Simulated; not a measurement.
# Tl2Ti2P2S10, PBE: a self-consistent calculation at fixed positions

Program: an electronic-structure code (development build), plane waves with its own PAW datasets. The cell is strained, with displaced atoms. It was generated, and needn't be a real material.

## Input

Lengths are in Å, energies in eV and positions fractional. Keys for the starting density, mixing and convergence are left out.

```yaml
crystal:
  lattice:
    - [6.129248, -0.131339, -0.015225]
    - [-0.381238, 6.943142, 0.031684]
    - [-1.144483, -2.463419, 8.631594]
  atoms:
    - { symbol: Tl, position: [0.269864, 0.308742, 0.547701] }
    - { symbol: Tl, position: [0.727725, 0.683526, 0.45411] }
    - { symbol: Ti, position: [0.498776, 0.273863, 2.9e-05] }
    - { symbol: Ti, position: [0.496369, 0.723899, 0.001236] }
    - { symbol: P, position: [0.725739, 0.1094, 0.275704] }
    - { symbol: P, position: [0.273136, 0.898242, 0.726378] }
    - { symbol: S, position: [0.400268, 0.059278, 0.176351] }
    - { symbol: S, position: [0.599721, 0.941687, 0.824796] }
    - { symbol: S, position: [0.328548, 0.541116, 0.131582] }
    - { symbol: S, position: [0.664349, 0.454434, 0.868271] }
    - { symbol: S, position: [0.843231, 0.31337, 0.176022] }
    - { symbol: S, position: [0.149449, 0.691728, 0.823898] }
    - { symbol: S, position: [0.163335, 0.161415, 0.830636] }
    - { symbol: S, position: [0.840702, 0.832408, 0.167778] }
    - { symbol: S, position: [0.77801, 0.181627, 0.498086] }
    - { symbol: S, position: [0.228411, 0.814437, 0.499005] }
kpoints:
  mp_grid: { grid: [3, 3, 2], shift: [0.5, 0.0, 0.0] }
magnetization:
  spin_polarized: false
scf:
  occupations: { method: fermi_dirac }
  lower_state_search: "off"
hamiltonian:
  pseudopotentials: { kind: paw }
  xc: pbe
basis:
  ecutwfc: 420
```

## Result

- Free energy: -38430.5663 eV per cell, -2401.9104 eV per atom (its zero depends on the PAW datasets)
- Energy extrapolated to zero smearing: -38430.5645 eV per cell
- Valence electrons: 120
- k-points at the start of the run: 10
- Spin: not polarised

Electrons near each atom are the smooth valence density's integral over a sphere (radii in Å: Tl 1.40, Ti 1.40, P 1.39, S 1.32). The spheres may overlap, only waves up to 11 Å⁻¹ are summed, and the values aren't ionic charges.

| Atom | Electrons |
|---|---|
| Tl 1 | 11.14 |
| Tl 2 | 11.13 |
| Ti 3 | 11.24 |
| Ti 4 | 11.18 |
| P 5 | 5.81 |
| P 6 | 5.83 |
| S 7 | 5.51 |
| S 8 | 5.50 |
| S 9 | 5.40 |
| S 10 | 5.40 |
| S 11 | 5.52 |
| S 12 | 5.49 |
| S 13 | 5.52 |
| S 14 | 5.41 |
| S 15 | 5.53 |
| S 16 | 5.48 |

Long-wave Fourier components of the smooth valence density, as its integral over the cell times exp(-iG·r), in electrons:

| h k l | d, Å | Re | Im |
|---|---|---|---|
| 0 0 1 | 8.640 | 9.78 | -0.04 |
| 0 1 0 | 6.670 | -0.44 | -0.31 |
| 0 1 -1 | 6.154 | -0.96 | -0.33 |
| 1 0 0 | 6.045 | -25.0 | -0.41 |
| 1 0 -1 | 5.339 | -35.8 | -0.38 |
| 1 -1 0 | 4.755 | 7.47 | -0.80 |
| 0 1 1 | 4.697 | -1.77 | 0.55 |
| 1 0 1 | 4.640 | -4.74 | -0.23 |
| 0 0 2 | 4.320 | 21.7 | -0.10 |
| 1 1 -1 | 4.316 | 5.89 | 1.01 |
| 1 -1 1 | 4.309 | -3.20 | 0.23 |
| 1 1 0 | 4.247 | -3.54 | -0.30 |
| 0 1 -2 | 4.184 | -5.33 | -0.12 |
| 1 -1 -1 | 4.035 | -10.4 | -0.50 |

This state isn't known to be the ground state.
